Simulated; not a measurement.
# C, r2SCAN: a self-consistent calculation at fixed positions

Program: an electronic-structure code (development build), plane waves with its own PAW datasets. The system is an isolated atom, molecule or cluster in a periodic box.

## Input

Lengths are in Å, energies in eV and positions fractional. Keys for the starting density, mixing and convergence are left out.

```yaml
crystal:
  lattice:
    - [11.541551, 0.0, 0.0]
    - [0.0, 11.142868, 0.0]
    - [0.0, 0.0, 8.633598]
  atoms:
    - { symbol: C, position: [0.09538, 0.003462, 0.307854] }
kpoints:
  mp_grid: { grid: [1, 1, 1], shift: [0.0, 0.0, 0.0] }
magnetization:
  spin_polarized: false
scf:
  occupations: { method: methfessel_paxton, width: 0.0428 }
  lower_state_search: "off"
hamiltonian:
  pseudopotentials: { kind: paw }
  xc: r2scan
basis:
  ecutwfc: 500
```

## Result

- Free energy: -241.8798 eV per cell, -241.8798 eV per atom (its zero depends on the PAW datasets)
- Energy extrapolated to zero smearing: -241.8718 eV per cell
- Valence electrons: 4
- k-points at the start of the run: 1
- Spin: not polarised

Electrons near each atom are the smooth valence density's integral over a sphere (radii in Å: C 1.06). The spheres may overlap, only waves up to 11 Å⁻¹ are summed, and the values aren't ionic charges.

| Atom | Electrons |
|---|---|
| C 1 | 2.85 |

Long-wave Fourier components of the smooth valence density, as its integral over the cell times exp(-iG·r), in electrons:

| h k l | d, Å | Re | Im |
|---|---|---|---|
| 1 0 0 | 11.542 | 3.14 | -2.15 |
| 0 1 0 | 11.143 | 3.79 | -0.08 |
| 0 0 1 | 8.634 | -1.30 | -3.43 |
| 1 1 0 | 8.016 | 2.94 | -2.10 |
| 1 -1 0 | 8.016 | 3.03 | -1.97 |
| 1 0 1 | 6.913 | -2.87 | -2.00 |
| 1 0 -1 | 6.913 | 0.82 | 3.40 |
| 0 1 1 | 6.825 | -1.31 | -3.23 |
| 0 1 -1 | 6.825 | -1.17 | 3.28 |
| 1 1 1 | 5.875 | -2.77 | -1.84 |
| 1 1 -1 | 5.875 | 0.85 | 3.21 |
| 1 -1 1 | 5.875 | -2.69 | -1.96 |
| 1 -1 -1 | 5.875 | 0.71 | 3.25 |
| 2 0 0 | 5.771 | 1.20 | -3.08 |

A later search on this cell and these settings reached a state 22 meV per atom lower, so the state above isn't the ground state.
